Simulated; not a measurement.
# F10CsNb3Sr2, r2SCAN: a self-consistent calculation at fixed positions

Program: an electronic-structure code (development build), plane waves with its own PAW datasets. The cell is a known structure type with other elements put in, at an estimated volume. It was generated, and needn't be a real material.

## Input

Lengths are in Å, energies in eV and positions fractional. Keys for the starting density, mixing and convergence are left out.

```yaml
crystal:
  lattice:
    - [4.091679, 0.0, 0.0]
    - [0.0, 4.091679, 0.0]
    - [0.0, 0.0, 16.044585]
  atoms:
    - { symbol: F, position: [0.0, 0.5, 0.265] }
    - { symbol: F, position: [0.5, 0.0, 0.265] }
    - { symbol: F, position: [0.0, 0.5, 0.735] }
    - { symbol: F, position: [0.5, 0.0, 0.735] }
    - { symbol: F, position: [0.0, 0.0, 0.4] }
    - { symbol: F, position: [0.0, 0.0, 0.6] }
    - { symbol: Cs, position: [0.5, 0.5, 0.5] }
    - { symbol: F, position: [0.0, 0.5, 0.0] }
    - { symbol: F, position: [0.5, 0.0, 0.0] }
    - { symbol: Nb, position: [0.0, 0.0, 0.0] }
    - { symbol: Nb, position: [0.0, 0.0, 0.2887] }
    - { symbol: Nb, position: [0.0, 0.0, 0.7113] }
    - { symbol: Sr, position: [0.5, 0.5, 0.1461] }
    - { symbol: Sr, position: [0.5, 0.5, 0.8539] }
    - { symbol: F, position: [0.0, 0.0, 0.129] }
    - { symbol: F, position: [0.0, 0.0, 0.871] }
kpoints:
  mp_grid: { grid: [5, 5, 2], shift: [0.5, 0.5, 0.0] }
magnetization:
  spin_polarized: false
scf:
  occupations: { method: fermi_dirac }
  lower_state_search: "off"
hamiltonian:
  pseudopotentials: { kind: paw }
  xc: r2scan
basis:
  ecutwfc: 500
```

## Result

- Free energy: -34590.5279 eV per cell, -2161.9080 eV per atom (its zero depends on the PAW datasets)
- Energy extrapolated to zero smearing: -34590.1956 eV per cell
- Valence electrons: 138
- k-points at the start of the run: 12
- Spin: not polarised

Electrons near each atom are the smooth valence density's integral over a sphere (radii in Å: F 0.96, Cs 1.40, Nb 1.40, Sr 1.40). The spheres may overlap, only waves up to 11 Å⁻¹ are summed, and the values aren't ionic charges.

| Atom | Electrons |
|---|---|
| F 1 | 6.80 |
| F 2 | 6.80 |
| F 3 | 6.80 |
| F 4 | 6.80 |
| F 5 | 6.84 |
| F 6 | 6.84 |
| Cs 7 | 6.68 |
| F 8 | 6.81 |
| F 9 | 6.81 |
| Nb 10 | 11.94 |
| Nb 11 | 12.07 |
| Nb 12 | 12.07 |
| Sr 13 | 7.98 |
| Sr 14 | 7.98 |
| F 15 | 6.76 |
| F 16 | 6.76 |

Long-wave Fourier components of the smooth valence density, as its integral over the cell times exp(-iG·r), in electrons:

| h k l | d, Å | Re | Im |
|---|---|---|---|
| 0 0 1 | 16.045 | 19.3 | 0.00 |
| 0 0 2 | 8.022 | -15.6 | 0.00 |
| 0 0 3 | 5.348 | 19.0 | 0.00 |
| 0 1 0 | 4.092 | 34.2 | 0.00 |
| 1 0 0 | 4.092 | 34.2 | 0.00 |
| 0 0 4 | 4.011 | 25.8 | 0.00 |
| 0 1 1 | 3.965 | 0.41 | 0.00 |
| 0 1 -1 | 3.965 | 0.41 | 0.00 |
| 1 0 1 | 3.965 | 0.41 | 0.00 |
| 1 0 -1 | 3.965 | 0.41 | 0.00 |
| 0 1 2 | 3.645 | -4.22 | 0.00 |
| 0 1 -2 | 3.645 | -4.22 | 0.00 |
| 1 0 2 | 3.645 | -4.22 | 0.00 |
| 1 0 -2 | 3.645 | -4.22 | 0.00 |

This state isn't known to be the ground state.
